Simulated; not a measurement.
# Mg2Na2Sb2, r2SCAN: a self-consistent calculation at fixed positions

Program: an electronic-structure code (development build), plane waves with its own PAW datasets. The cell is strained, with displaced atoms. It was generated, and needn't be a real material.

## Input

Lengths are in Å, energies in eV and positions fractional. Keys for the starting density, mixing and convergence are left out.

```yaml
crystal:
  lattice:
    - [4.803674, 0.086934, 0.007191]
    - [0.086934, 4.518828, -0.003634]
    - [0.011807, -0.005967, 7.553929]
  atoms:
    - { symbol: Mg, position: [0.994665, 0.994585, 0.001179] }
    - { symbol: Mg, position: [0.491697, 0.492386, 0.993425] }
    - { symbol: Na, position: [0.508398, 0.010333, 0.642978] }
    - { symbol: Na, position: [0.99414, 0.499213, 0.360771] }
    - { symbol: Sb, position: [0.509989, 0.005643, 0.223292] }
    - { symbol: Sb, position: [0.006111, 0.487406, 0.780502] }
kpoints:
  mp_grid: { grid: [4, 4, 3], shift: [0.5, 0.0, 0.5] }
magnetization:
  spin_polarized: false
scf:
  occupations: { method: gaussian, width: 0.0114 }
  lower_state_search: "off"
hamiltonian:
  pseudopotentials: { kind: paw }
  xc: r2scan
basis:
  ecutwfc: 500
```

## Result

- Free energy: -19832.1297 eV per cell, -3305.3549 eV per atom (its zero depends on the PAW datasets)
- Energy extrapolated to zero smearing: -19832.1297 eV per cell
- Valence electrons: 68
- k-points at the start of the run: 24
- Spin: not polarised

Electrons near each atom are the smooth valence density's integral over a sphere (radii in Å: Mg 1.40, Na 1.40, Sb 1.40). The spheres may overlap, only waves up to 11 Å⁻¹ are summed, and the values aren't ionic charges.

| Atom | Electrons |
|---|---|
| Mg 1 | 8.93 |
| Mg 2 | 8.93 |
| Na 3 | 8.19 |
| Na 4 | 8.19 |
| Sb 5 | 13.25 |
| Sb 6 | 13.28 |

Long-wave Fourier components of the smooth valence density, as the integral over the cell of the density times exp(-iG·r), in electrons:

| h k l | d, Å | Re | Im |
|---|---|---|---|
| 0 0 1 | 7.554 | 12.8 | 0.36 |
| 1 0 0 | 4.801 | 0.03 | 0.83 |
| 0 1 0 | 4.516 | 0.02 | -2.00 |
| 1 0 1 | 4.058 | 1.17 | 9.57 |
| 1 0 -1 | 4.046 | -0.90 | -10.6 |
| 0 1 -1 | 3.879 | -0.92 | 10.3 |
| 0 1 1 | 3.874 | 0.73 | -10.4 |
| 0 0 2 | 3.777 | -7.28 | 1.06 |
| 1 1 0 | 3.353 | -18.5 | 2.33 |
| 1 -1 0 | 3.230 | -17.9 | 1.10 |
| 1 1 1 | 3.066 | 19.8 | 1.14 |
| 1 1 -1 | 3.063 | 19.0 | 0.80 |
| 1 -1 1 | 2.974 | 18.4 | 0.68 |
| 1 0 2 | 2.973 | 0.92 | 18.1 |

This state isn't known to be the ground state.
